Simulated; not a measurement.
# In4Bi2, a composed functional: a self-consistent calculation at fixed positions

Program: an electronic-structure code (development build), plane waves with its own PAW datasets. The cell matches entry 1527697 of the Crystallography Open Database, at 1.048 times its volume per atom.

## Input

Lengths are in Å, energies in eV and positions fractional. Keys for the starting density, mixing and convergence are left out.

```yaml
crystal:
  lattice:
    - [5.561338, 0.0, 0.0]
    - [-2.780669, 4.816265, 0.0]
    - [0.0, 0.0, 6.641919]
  atoms:
    - { symbol: In, position: [0.0, 0.0, 0.0] }
    - { symbol: In, position: [0.0, 0.0, 0.5] }
    - { symbol: In, position: [0.3333, 0.6667, 0.75] }
    - { symbol: In, position: [0.6666, 0.3333, 0.25] }
    - { symbol: Bi, position: [0.3333, 0.6667, 0.25] }
    - { symbol: Bi, position: [0.6666, 0.3333, 0.75] }
kpoints:
  mp_grid: { grid: [4, 4, 3], shift: [0.0, 0.0, 0.0] }
magnetization:
  spin_polarized: false
scf:
  occupations: { method: gaussian, width: 0.0791 }
  lower_state_search: "off"
hamiltonian:
  pseudopotentials: { kind: paw }
  xc: { exchange: { b88: 0.23, rpbe: 0.77 }, correlation: pbesol }
basis:
  ecutwfc: 420
```

## Result

- Free energy: -47343.3541 eV per cell, -7890.5590 eV per atom (its zero depends on the PAW datasets)
- Energy extrapolated to zero smearing: -47343.3478 eV per cell
- Valence electrons: 82
- k-points at the start of the run: 14
- Spin: not polarised

Electrons near each atom are the smooth valence density's integral over a sphere (radii in Å: In 1.40, Bi 1.40). The spheres may overlap, only waves up to 11 Å⁻¹ are summed, and the values aren't ionic charges.

| Atom | Electrons |
|---|---|
| In 1 | 11.33 |
| In 2 | 11.33 |
| In 3 | 11.37 |
| In 4 | 11.37 |
| Bi 5 | 12.81 |
| Bi 6 | 12.81 |

Long-wave Fourier components of the smooth valence density, as its integral over the cell times exp(-iG·r), in electrons:

| h k l | d, Å | Re | Im |
|---|---|---|---|
| 0 1 0 | 4.816 | -1.22 | 0.00 |
| 1 0 0 | 4.816 | -1.23 | -0.01 |
| 1 -1 0 | 4.816 | -1.23 | -0.01 |
| 0 1 1 | 3.899 | 1.45 | 0.00 |
| 0 1 -1 | 3.899 | -1.45 | 0.00 |
| 1 0 1 | 3.899 | -1.45 | 0.00 |
| 1 0 -1 | 3.899 | 1.45 | 0.00 |
| 1 -1 1 | 3.899 | 1.45 | 0.00 |
| 1 -1 -1 | 3.899 | -1.45 | 0.00 |
| 0 0 2 | 3.321 | -17.5 | 0.00 |
| 1 1 0 | 2.781 | 42.6 | 0.01 |
| 1 -2 0 | 2.781 | 42.6 | 0.01 |
| 2 -1 0 | 2.781 | 42.6 | 0.02 |
| 0 1 2 | 2.734 | 27.8 | 0.00 |

This state isn't known to be the ground state.
